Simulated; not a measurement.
# Lu7Au2Ru2, a composed functional: a self-consistent calculation at fixed positions

Program: an electronic-structure code (development build), plane waves with its own PAW datasets. The cell is a known structure type with other elements put in, at an estimated volume. It was generated, and needn't be a real material.

## Input

Lengths are in Å, energies in eV and positions fractional. Keys for the starting density, mixing and convergence are left out.

```yaml
crystal:
  lattice:
    - [-1.860775, 7.277148, 4.526444]
    - [3.72155, 0.0, 0.0]
    - [1.860775, 7.277148, -4.526444]
  atoms:
    - { symbol: Lu, position: [0.0008, 0.0008, 0.9992] }
    - { symbol: Au, position: [0.2673, 0.7673, 0.7327] }
    - { symbol: Lu, position: [0.9094, 0.2657, 0.378] }
    - { symbol: Lu, position: [0.622, 0.2657, 0.0906] }
    - { symbol: Ru, position: [0.696, 0.9325, 0.831] }
    - { symbol: Ru, position: [0.169, 0.9325, 0.304] }
    - { symbol: Lu, position: [0.3102, 0.6267, 0.0568] }
    - { symbol: Lu, position: [0.9432, 0.6267, 0.6898] }
    - { symbol: Lu, position: [0.2868, 0.4172, 0.4524] }
    - { symbol: Lu, position: [0.5476, 0.4172, 0.7132] }
    - { symbol: Au, position: [0.6611, 0.6611, 0.3389] }
kpoints:
  mp_grid: { grid: [3, 5, 3], shift: [0.0, 0.0, 0.0] }
magnetization:
  spin_polarized: false
scf:
  occupations: { method: fermi_dirac }
  lower_state_search: "off"
hamiltonian:
  pseudopotentials: { kind: paw }
  xc:
    exchange: { pbe: { weight: 1.0, kappa: 1.257, mu: 0.1332 } }
    correlation: pbe
basis:
  ecutwfc: 420
```

## Result

- Free energy: -139970.0110 eV per cell, -12724.5465 eV per atom (its zero depends on the PAW datasets)
- Energy extrapolated to zero smearing: -139969.8740 eV per cell
- Valence electrons: 245
- k-points at the start of the run: 16
- Spin: not polarised

Electrons near each atom are the smooth valence density's integral over a sphere (radii in Å: Lu 1.40, Au 1.40, Ru 1.40). The spheres may overlap, only waves up to 11 Å⁻¹ are summed, and the values aren't ionic charges.

| Atom | Electrons |
|---|---|
| Lu 1 | 22.77 |
| Au 2 | 17.95 |
| Lu 3 | 22.96 |
| Lu 4 | 22.96 |
| Ru 5 | 15.41 |
| Ru 6 | 15.41 |
| Lu 7 | 23.10 |
| Lu 8 | 23.10 |
| Lu 9 | 23.03 |
| Lu 10 | 23.03 |
| Au 11 | 17.93 |

Long-wave Fourier components of the smooth valence density, as its integral over the cell times exp(-iG·r), in electrons:

| h k l | d, Å | Re | Im |
|---|---|---|---|
| 0 0 1 | 7.687 | 2.82 | 2.25 |
| 1 0 0 | 7.687 | 2.82 | -2.25 |
| 1 0 1 | 7.277 | -15.9 | 0.00 |
| 1 0 -1 | 4.526 | -4.46 | 11.0 |
| 1 0 2 | 4.276 | 1.72 | -1.71 |
| 2 0 1 | 4.276 | 1.72 | 1.71 |
| 0 0 2 | 3.844 | -7.59 | 5.11 |
| 2 0 0 | 3.844 | -7.59 | -5.11 |
| 2 0 2 | 3.639 | -7.81 | 0.00 |
| 0 1 1 | 3.606 | 7.73 | 0.00 |
| 1 -1 0 | 3.606 | 7.73 | 0.00 |
| 0 1 0 | 3.442 | -28.8 | 4.24 |
| 1 -1 -1 | 3.442 | -28.8 | 4.24 |
| 0 1 2 | 3.111 | 13.7 | -6.45 |

This state isn't known to be the ground state.
